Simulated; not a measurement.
# CaAuBi, PBE: a self-consistent calculation at fixed positions

Program: an electronic-structure code (development build), plane waves with its own PAW datasets. The cell is strained, with displaced atoms. It was generated, and needn't be a real material.

## Input

Lengths are in Å, energies in eV and positions fractional. Keys for the starting density, mixing and convergence are left out.

```yaml
crystal:
  lattice:
    - [-0.00832, 3.344498, 3.413351]
    - [3.440495, -0.013927, 3.418958]
    - [3.441118, 3.350728, -0.01455]
  atoms:
    - { symbol: Ca, position: [0.969842, 0.021152, 0.035] }
    - { symbol: Au, position: [0.254845, 0.244066, 0.249176] }
    - { symbol: Bi, position: [0.516577, 0.482385, 0.512685] }
kpoints:
  mp_grid: { grid: [5, 5, 5], shift: [0.0, 0.0, 0.5] }
magnetization:
  spin_polarized: false
scf:
  occupations: { method: gaussian, width: 0.2114 }
  lower_state_search: "off"
hamiltonian:
  pseudopotentials: { kind: paw }
  xc: pbe
basis:
  ecutwfc: 420
```

## Result

- Free energy: -27364.7479 eV per cell, -9121.5826 eV per atom (its zero depends on the PAW datasets)
- Energy extrapolated to zero smearing: -27364.7448 eV per cell
- Valence electrons: 44
- k-points at the start of the run: 63
- Spin: not polarised

Electrons near each atom are the smooth valence density's integral over a sphere (radii in Å: Ca 1.40, Au 1.40, Bi 1.40). The spheres may overlap, only waves up to 11 Å⁻¹ are summed, and the values aren't ionic charges.

| Atom | Electrons |
|---|---|
| Ca 1 | 8.54 |
| Au 2 | 17.94 |
| Bi 3 | 12.93 |

Long-wave Fourier components of the smooth valence density, as the integral over the cell of the density times exp(-iG·r), in electrons:

| h k l | d, Å | Re | Im |
|---|---|---|---|
| 0 0 1 | 3.942 | -3.33 | -14.9 |
| 0 1 0 | 3.942 | -2.73 | -16.3 |
| 1 0 0 | 3.933 | -3.79 | -11.9 |
| 1 1 1 | 3.920 | -3.50 | 13.8 |
| 0 1 1 | 3.445 | 1.84 | -2.45 |
| 1 1 0 | 3.423 | 2.19 | 0.32 |
| 1 0 1 | 3.354 | 1.97 | -1.48 |
| 1 0 -1 | 2.432 | 19.6 | 1.34 |
| 1 2 1 | 2.425 | 19.7 | -0.65 |
| 1 -1 0 | 2.406 | 19.3 | -0.44 |
| 0 1 -1 | 2.403 | 19.6 | 1.80 |
| 1 1 2 | 2.401 | 19.2 | -2.42 |
| 2 1 1 | 2.389 | 19.3 | -1.07 |
| 1 -1 -1 | 2.073 | -0.79 | 9.95 |

This state isn't known to be the ground state.
